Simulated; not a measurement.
# CAsH5, a composed functional: a self-consistent calculation at fixed positions

Program: an electronic-structure code (development build), plane waves with its own PAW datasets. The system is an isolated atom, molecule or cluster in a periodic box.

## Input

Lengths are in Å, energies in eV and positions fractional. Keys for the starting density, mixing and convergence are left out.

```yaml
crystal:
  lattice:
    - [10.171231, 0.0, 0.0]
    - [0.0, 10.022863, 0.0]
    - [0.0, 0.0, 10.740693]
  atoms:
    - { symbol: C, position: [0.461662456, 0.526881315, 0.568209682], spin: 0.5 }
    - { symbol: As, position: [0.556800405, 0.483626045, 0.410001355], spin: 0.5 }
    - { symbol: H, position: [0.473849709, 0.631457358, 0.583135751] }
    - { symbol: H, position: [0.503995352, 0.471651296, 0.64127888] }
    - { symbol: H, position: [0.361249588, 0.504265664, 0.557224369] }
    - { symbol: H, position: [0.442289352, 0.411178981, 0.35872112] }
    - { symbol: H, position: [0.638750412, 0.368542642, 0.462069235] }
kpoints:
  mp_grid: { grid: [1, 1, 1], shift: [0.0, 0.0, 0.0] }
magnetization:
  spin_polarized: true
scf:
  occupations: { method: fermi_dirac }
hamiltonian:
  pseudopotentials: { kind: paw }
  xc: { exchange: { rpbe: 0.69, rpw86: 0.31 }, correlation: pbe }
basis:
  ecutwfc: 420
total_charge: 1
```

## Result

- Free energy: -5196.4530 eV per cell, -742.3504 eV per atom (its zero depends on the PAW datasets)
- Energy extrapolated to zero smearing: -5196.4521 eV per cell
- Valence electrons: 23
- k-points at the start of the run: 1
- Spin: collinear
- Total spin moment of the cell: about 1.0 μB

Electrons near each atom are the smooth valence density's integral over a sphere (radii in Å: C 1.06, As 1.40, H 0.66). The spheres may overlap, only waves up to 11 Å⁻¹ are summed, and the values aren't ionic charges. The spin moments are the program's own, from other spheres that don't overlap.

| Atom | Electrons | Spin moment, μB |
|---|---|---|
| C 1 | 4.49 | 0.02 |
| As 2 | 14.24 | 0.06 |
| H 3 | 0.89 | 0.01 |
| H 4 | 0.90 | 0.01 |
| H 5 | 0.90 | 0.01 |
| H 6 | 0.70 | 0.04 |
| H 7 | 0.66 | 0.05 |

Long-wave Fourier components of the smooth valence density, as its integral over the cell times exp(-iG·r), in electrons:

| h k l | d, Å | Re | Im |
|---|---|---|---|
| 0 0 1 | 10.741 | -18.9 | -5.32 |
| 1 0 0 | 10.171 | -20.5 | 3.48 |
| 0 1 0 | 10.023 | -21.3 | -1.41 |
| 1 0 1 | 7.385 | 19.9 | 1.85 |
| 1 0 -1 | 7.385 | 13.7 | -7.62 |
| 0 1 1 | 7.328 | 15.8 | 6.15 |
| 0 1 -1 | 7.328 | 19.2 | -4.05 |
| 1 1 0 | 7.139 | 20.1 | -2.17 |
| 1 -1 0 | 7.139 | 18.0 | -4.31 |
| 1 1 1 | 5.946 | -17.9 | -2.81 |
| 1 1 -1 | 5.946 | -15.3 | 6.61 |
| 1 -1 1 | 5.946 | -19.0 | -1.01 |
| 1 -1 -1 | 5.946 | -10.2 | 7.84 |
| 0 0 2 | 5.370 | 9.15 | 8.03 |

This state isn't known to be the ground state.
